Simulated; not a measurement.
# ClLuO4Bi2, PBE: a self-consistent calculation at fixed positions

Program: an electronic-structure code (development build), plane waves with its own PAW datasets. The cell is strained, with displaced atoms. It was generated, and needn't be a real material.

## Input

Lengths are in Å, energies in eV and positions fractional. Keys for the starting density, mixing and convergence are left out.

```yaml
crystal:
  lattice:
    - [3.751079, -0.082177, -0.026652]
    - [-0.082177, 3.932731, -0.017401]
    - [-0.061736, -0.040307, 8.78118]
  atoms:
    - { symbol: Cl, position: [0.025737, 0.005671, 0.482034] }
    - { symbol: Lu, position: [0.935106, 0.056974, 0.987431] }
    - { symbol: O, position: [0.532817, 0.926916, 0.845562] }
    - { symbol: O, position: [0.95851, 0.561518, 0.839072] }
    - { symbol: O, position: [0.485051, 0.944958, 0.159848] }
    - { symbol: O, position: [0.049545, 0.492409, 0.136552] }
    - { symbol: Bi, position: [0.533964, 0.41947, 0.70042] }
    - { symbol: Bi, position: [0.534215, 0.434867, 0.269023] }
kpoints:
  mp_grid: { grid: [5, 5, 2], shift: [0.5, 0.0, 0.0] }
magnetization:
  spin_polarized: false
scf:
  occupations: { method: fermi_dirac }
  lower_state_search: "off"
hamiltonian:
  pseudopotentials: { kind: paw }
  xc: pbe
basis:
  ecutwfc: 420
```

## Result

- Free energy: -42878.0955 eV per cell, -5359.7619 eV per atom (its zero depends on the PAW datasets)
- Energy extrapolated to zero smearing: -42878.0954 eV per cell
- Valence electrons: 86
- k-points at the start of the run: 26
- Spin: not polarised

Electrons near each atom are the smooth valence density's integral over a sphere (radii in Å: Cl 1.28, Lu 1.40, O 0.95, Bi 1.40). The spheres may overlap, only waves up to 11 Å⁻¹ are summed, and the values aren't ionic charges.

| Atom | Electrons |
|---|---|
| Cl 1 | 6.21 |
| Lu 2 | 23.18 |
| O 3 | 5.71 |
| O 4 | 5.69 |
| O 5 | 5.70 |
| O 6 | 5.72 |
| Bi 7 | 12.76 |
| Bi 8 | 12.83 |

Long-wave Fourier components of the smooth valence density, as its integral over the cell times exp(-iG·r), in electrons:

| h k l | d, Å | Re | Im |
|---|---|---|---|
| 0 0 1 | 8.780 | 24.6 | 0.95 |
| 0 0 2 | 4.390 | -1.04 | 0.37 |
| 0 1 0 | 3.930 | 5.03 | -10.0 |
| 1 0 0 | 3.748 | 3.27 | 11.2 |
| 0 1 -1 | 3.600 | 17.3 | -2.81 |
| 0 1 1 | 3.574 | 15.1 | -0.39 |
| 1 0 -1 | 3.465 | 20.9 | 5.32 |
| 1 0 1 | 3.429 | 13.0 | 9.04 |
| 0 1 -2 | 2.942 | 33.3 | -8.22 |
| 0 0 3 | 2.927 | 5.23 | 4.02 |
| 0 1 2 | 2.914 | 27.7 | 3.91 |
| 1 0 -2 | 2.871 | 36.4 | -2.49 |
| 1 0 2 | 2.830 | 28.0 | 7.94 |
| 1 -1 0 | 2.772 | 11.2 | 4.73 |

This state isn't known to be the ground state.
